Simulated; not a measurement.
# O6CaBa2Ti, r2SCAN: a self-consistent calculation at fixed positions

Program: an electronic-structure code (development build), plane waves with its own PAW datasets. The cell is a known structure type with other elements put in, then strained and with its atoms displaced. It was generated, and needn't be a real material.

## Input

Lengths are in Å, energies in eV and positions fractional. Keys for the starting density, mixing and convergence are left out.

```yaml
crystal:
  lattice:
    - [0.05522, 5.923647, -0.091429]
    - [5.750064, 0.05522, 0.170356]
    - [2.782029, 3.054166, -4.143165]
  atoms:
    - { symbol: O, position: [0.23769, 0.209122, 0.029564] }
    - { symbol: O, position: [0.230789, 0.721838, 0.992583] }
    - { symbol: O, position: [0.724998, 0.826644, 0.946741] }
    - { symbol: O, position: [0.765209, 0.29118, 0.00565] }
    - { symbol: Ca, position: [0.485091, 0.522171, 0.032155] }
    - { symbol: Ba, position: [0.78925, 0.246458, 0.494656] }
    - { symbol: Ba, position: [0.24022, 0.750713, 0.521842] }
    - { symbol: Ti, position: [0.014803, 0.974862, 0.027271] }
    - { symbol: O, position: [0.26743, 0.261266, 0.52189] }
    - { symbol: O, position: [0.756815, 0.780739, 0.452945] }
kpoints:
  mp_grid: { grid: [4, 4, 4], shift: [0.5, 0.5, 0.0] }
magnetization:
  spin_polarized: false
scf:
  occupations: { method: fermi_dirac }
  lower_state_search: "off"
hamiltonian:
  pseudopotentials: { kind: paw }
  xc: r2scan
basis:
  ecutwfc: 500
```

## Result

- Free energy: -19676.3218 eV per cell, -1967.6322 eV per atom (its zero depends on the PAW datasets)
- Energy extrapolated to zero smearing: -19676.1651 eV per cell
- Valence electrons: 78
- k-points at the start of the run: 32
- Spin: not polarised

Electrons near each atom are the smooth valence density's integral over a sphere (radii in Å: O 0.95, Ca 1.40, Ba 1.40, Ti 1.40). The spheres may overlap, only waves up to 11 Å⁻¹ are summed, and the values aren't ionic charges.

| Atom | Electrons |
|---|---|
| O 1 | 5.64 |
| O 2 | 5.76 |
| O 3 | 5.66 |
| O 4 | 5.53 |
| Ca 5 | 9.55 |
| Ba 6 | 7.42 |
| Ba 7 | 7.38 |
| Ti 8 | 11.80 |
| O 9 | 5.61 |
| O 10 | 5.71 |

Long-wave Fourier components of the smooth valence density, as its integral over the cell times exp(-iG·r), in electrons:

| h k l | d, Å | Re | Im |
|---|---|---|---|
| 1 0 1 | 4.904 | 1.71 | -2.15 |
| 0 1 0 | 4.867 | 4.07 | 2.14 |
| 1 0 0 | 4.759 | 3.94 | -1.76 |
| 0 1 1 | 4.607 | 0.98 | 2.47 |
| 0 0 1 | 4.176 | 15.3 | -2.38 |
| 1 1 1 | 4.164 | 14.5 | -3.60 |
| 1 -1 0 | 4.081 | 14.2 | 2.78 |
| 1 -1 1 | 3.016 | 8.32 | -3.40 |
| 1 1 0 | 2.979 | 10.6 | 1.25 |
| 2 0 1 | 2.960 | 10.5 | -7.64 |
| 1 1 2 | 2.919 | 9.53 | -6.66 |
| 0 2 1 | 2.871 | 11.1 | -1.64 |
| 1 -1 -1 | 2.830 | 8.92 | 2.60 |
| 0 1 -1 | 2.565 | 2.39 | 1.46 |

This state isn't known to be the ground state.
